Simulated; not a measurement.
# NaPt2Rh, r2SCAN: a self-consistent calculation at fixed positions

Program: an electronic-structure code (development build), plane waves with its own PAW datasets. The cell is a known structure type with other elements put in, at an estimated volume. It was generated, and needn't be a real material.

## Input

Lengths are in Å, energies in eV and positions fractional. Keys for the starting density, mixing and convergence are left out.

```yaml
crystal:
  lattice:
    - [3.36319792, 0.0, 0.0]
    - [-1.68159846, 2.91261759, 0.0]
    - [0.0, -1.94174141, 5.62052841]
  atoms:
    - { symbol: Na, position: [0.0, 0.0, 0.0] }
    - { symbol: Pt, position: [0.234, 0.468, 0.702] }
    - { symbol: Pt, position: [0.766, 0.532, 0.298] }
    - { symbol: Rh, position: [0.5, 0.0, 0.5] }
kpoints:
  mp_grid: { grid: [6, 6, 3], shift: [0.0, 0.5, 0.0] }
magnetization:
  spin_polarized: false
scf:
  occupations: { method: gaussian, width: 0.154 }
  lower_state_search: "off"
hamiltonian:
  pseudopotentials: { kind: paw }
  xc: r2scan
basis:
  ecutwfc: 500
```

## Result

- Free energy: -32970.3468 eV per cell, -8242.5867 eV per atom (its zero depends on the PAW datasets)
- Energy extrapolated to zero smearing: -32970.3268 eV per cell
- Valence electrons: 62
- k-points at the start of the run: 33
- Spin: not polarised

Electrons near each atom are the smooth valence density's integral over a sphere (radii in Å: Na 1.40, Pt 1.40, Rh 1.40). The spheres may overlap, only waves up to 11 Å⁻¹ are summed, and the values aren't ionic charges.

| Atom | Electrons |
|---|---|
| Na 1 | 8.97 |
| Pt 2 | 17.79 |
| Pt 3 | 17.79 |
| Rh 4 | 18.01 |

Long-wave Fourier components of the smooth valence density, as its integral over the cell times exp(-iG·r), in electrons:

| h k l | d, Å | Re | Im |
|---|---|---|---|
| 0 0 1 | 5.620 | -15.8 | 0.00 |
| 0 1 -1 | 2.870 | -1.75 | 0.00 |
| 1 0 0 | 2.870 | -1.74 | 0.00 |
| 1 -1 0 | 2.870 | -1.74 | 0.00 |
| 0 0 2 | 2.810 | -0.21 | 0.00 |
| 0 1 0 | 2.753 | -3.38 | 0.00 |
| 1 0 -1 | 2.753 | -3.39 | 0.00 |
| 1 -1 1 | 2.753 | -3.39 | 0.00 |
| 0 1 -2 | 2.396 | 30.1 | 0.00 |
| 1 0 1 | 2.396 | 30.1 | 0.00 |
| 1 -1 -1 | 2.396 | 30.1 | 0.00 |
| 0 1 1 | 2.204 | 5.33 | 0.00 |
| 1 0 -2 | 2.204 | 5.33 | 0.00 |
| 1 -1 2 | 2.204 | 5.33 | 0.00 |

This state isn't known to be the ground state.
